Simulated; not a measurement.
# CoRh2Cr, r2SCAN +U with spin-orbit coupling: a self-consistent calculation at fixed positions

Program: an electronic-structure code (development build), plane waves with its own PAW datasets. The cell is a known structure type with other elements put in, then strained and with its atoms displaced. It was generated, and needn't be a real material.

## Input

Lengths are in Å, energies in eV and positions fractional. Keys for the starting density, mixing and convergence are left out.

```yaml
crystal:
  lattice:
    - [3.742881, -0.013305, 0.022746]
    - [-0.013305, 3.722914, 0.022804]
    - [0.022311, 0.022368, 3.668749]
  atoms:
    - { symbol: Co, position: [0.487629, 0.507435, 0.008506], spin: 3, spin_axis: [0.99998, -0.00355, 0.00608] }
    - { symbol: Rh, position: [0.004358, 0.492967, 0.495899], spin: 1, spin_axis: [0.99998, -0.00355, 0.00608] }
    - { symbol: Rh, position: [0.49937, 0.003199, 0.516137], spin: 1, spin_axis: [0.99998, -0.00355, 0.00608] }
    - { symbol: Cr, position: [0.996387, 0.998963, 0.009611], spin: 3, spin_axis: [0.99998, -0.00355, 0.00608] }
kpoints:
  mp_grid: { grid: [5, 5, 5], shift: [0.0, 0.5, 0.0] }
magnetization:
  noncollinear: true
  spin_orbit: true
scf:
  occupations: { method: fermi_dirac }
hamiltonian:
  pseudopotentials: { kind: paw_fr }
  xc: r2scan
  hubbard:
    projectors: all-electron-ortho-atomic
    sites:
      - { species: Co, l: d, u_eff: 4.08 }
      - { species: Cr, l: d, u_eff: 3.55 }
      - { species: Rh, l: d, u_eff: 0.97 }
basis:
  ecutwfc: 500
```

## Result

- Free energy: -21323.9680 eV per cell, -5330.9920 eV per atom (its zero depends on the PAW datasets)
- Energy extrapolated to zero smearing: -21323.9255 eV per cell
- Valence electrons: 65
- k-points at the start of the run: 125
- Spin: spinor wavefunctions
- Total spin moment of the cell: about (0.4, 0.0, 0.0) μB

Electrons near each atom are the smooth valence density's integral over a sphere (radii in Å: Co 1.39, Rh 1.40, Cr 1.40). The spheres may overlap, only waves up to 11 Å⁻¹ are summed, and the values aren't ionic charges. The spin moments are the program's own, under a smooth weight round each atom that overlaps its neighbours', so an atom can show some of a neighbour's spin and they needn't add up to the total.

| Atom | Electrons | Spin moment (x, y, z), μB |
|---|---|---|
| Co 1 | 16.83 | -2.00, 0.01, -0.01 |
| Rh 2 | 16.62 | -0.65, 0.00, 0.00 |
| Rh 3 | 16.61 | -0.65, 0.00, 0.00 |
| Cr 4 | 13.60 | 3.43, -0.01, 0.02 |

Eigenvalues of the Hubbard occupation matrices (spin and orbital together):

- Co 1 3d: 0.07 0.09 0.81 0.82 0.92 0.97 0.97 0.98 0.98 0.99
- Rh 2 4d: 0.71 0.72 0.74 0.76 0.86 0.87 0.92 0.93 0.95 0.96
- Rh 3 4d: 0.71 0.71 0.75 0.77 0.86 0.87 0.91 0.93 0.95 0.96
- Cr 4 3d: 0.07 0.07 0.08 0.10 0.10 0.82 0.82 0.92 0.95 0.97

Long-wave Fourier components of the smooth valence density, as its integral over the cell times exp(-iG·r), in electrons:

| h k l | d, Å | Re | Im |
|---|---|---|---|
| 1 0 0 | 3.743 | -3.15 | -1.23 |
| 0 1 0 | 3.723 | -3.16 | -0.09 |
| 0 0 1 | 3.668 | -0.46 | -0.44 |
| 1 -1 0 | 2.649 | 1.16 | 2.06 |
| 1 0 1 | 2.636 | -3.16 | -1.52 |
| 1 1 0 | 2.630 | 1.26 | 0.61 |
| 0 1 1 | 2.629 | -3.02 | 2.52 |
| 1 0 -1 | 2.604 | -3.08 | 0.68 |
| 0 1 -1 | 2.597 | -3.10 | -0.10 |
| 1 1 1 | 2.155 | 32.2 | -1.01 |
| 1 -1 -1 | 2.148 | 31.8 | 2.55 |
| 1 -1 1 | 2.147 | 32.0 | -0.51 |
| 1 1 -1 | 2.120 | 31.5 | 2.03 |
| 2 0 0 | 1.871 | 27.1 | 1.40 |

This state isn't known to be the ground state.
